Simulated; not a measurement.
# CsHgSr3, HSE06 with spin-orbit coupling: a self-consistent calculation at fixed positions

Program: an electronic-structure code (development build), plane waves with its own PAW datasets. The cell is a known structure type with other elements put in, at an estimated volume. It was generated, and needn't be a real material.

## Input

Lengths are in Å, energies in eV and positions fractional. Keys for the starting density, mixing and convergence are left out.

```yaml
crystal:
  lattice:
    - [5.350323, 0.0, 0.0]
    - [0.0, 5.350323, 0.0]
    - [0.0, 0.0, 5.350323]
  atoms:
    - { symbol: Cs, position: [0.0, 0.0, 0.0] }
    - { symbol: Hg, position: [0.5, 0.5, 0.5] }
    - { symbol: Sr, position: [0.0, 0.5, 0.5] }
    - { symbol: Sr, position: [0.5, 0.0, 0.5] }
    - { symbol: Sr, position: [0.5, 0.5, 0.0] }
kpoints:
  mp_grid: { grid: [2, 2, 2], shift: [0, 0, 0] }
magnetization:
  noncollinear: true
  spin_orbit: true
scf:
  occupations: { method: fermi_dirac }
hamiltonian:
  pseudopotentials: { kind: paw_fr }
  xc: hse06
basis:
  ecutwfc: 420
```

## Result

The hybrid ran on the mesh above. Its free energy and density were then corrected to a 4×4×4 mesh, by adding the change that a PBE run showed between the two meshes.

- Free energy: -30138.3126 eV per cell, -6027.6625 eV per atom (its zero depends on the PAW datasets)
- Valence electrons: 59
- k-points at the start of the run: 4
- Spin: spinor wavefunctions, with every site's spin moment under 0.01 μB

Electrons near each atom are the smooth valence density's integral over a sphere (radii in Å: Cs 1.40, Hg 1.40, Sr 1.40). The spheres may overlap, only waves up to 11 Å⁻¹ are summed, and the values aren't ionic charges.

| Atom | Electrons |
|---|---|
| Cs 1 | 6.74 |
| Hg 2 | 19.21 |
| Sr 3 | 8.29 |
| Sr 4 | 8.29 |
| Sr 5 | 8.29 |

Long-wave Fourier components of the smooth valence density, as its integral over the cell times exp(-iG·r), in electrons:

| h k l | d, Å | Re | Im |
|---|---|---|---|
| 0 0 1 | 5.350 | -18.5 | 0.00 |
| 0 1 0 | 5.350 | -18.5 | 0.00 |
| 1 0 0 | 5.350 | -18.5 | 0.00 |
| 0 1 1 | 3.783 | 13.2 | 0.00 |
| 0 1 -1 | 3.783 | 13.2 | 0.00 |
| 1 0 1 | 3.783 | 13.2 | 0.00 |
| 1 0 -1 | 3.783 | 13.2 | 0.00 |
| 1 1 0 | 3.783 | 13.2 | 0.00 |
| 1 -1 0 | 3.783 | 13.2 | 0.00 |
| 1 1 1 | 3.089 | 4.55 | 0.00 |
| 1 1 -1 | 3.089 | 4.55 | 0.00 |
| 1 -1 1 | 3.089 | 4.55 | 0.00 |
| 1 -1 -1 | 3.089 | 4.55 | 0.00 |
| 0 0 2 | 2.675 | 25.5 | 0.00 |

This state isn't known to be the ground state.
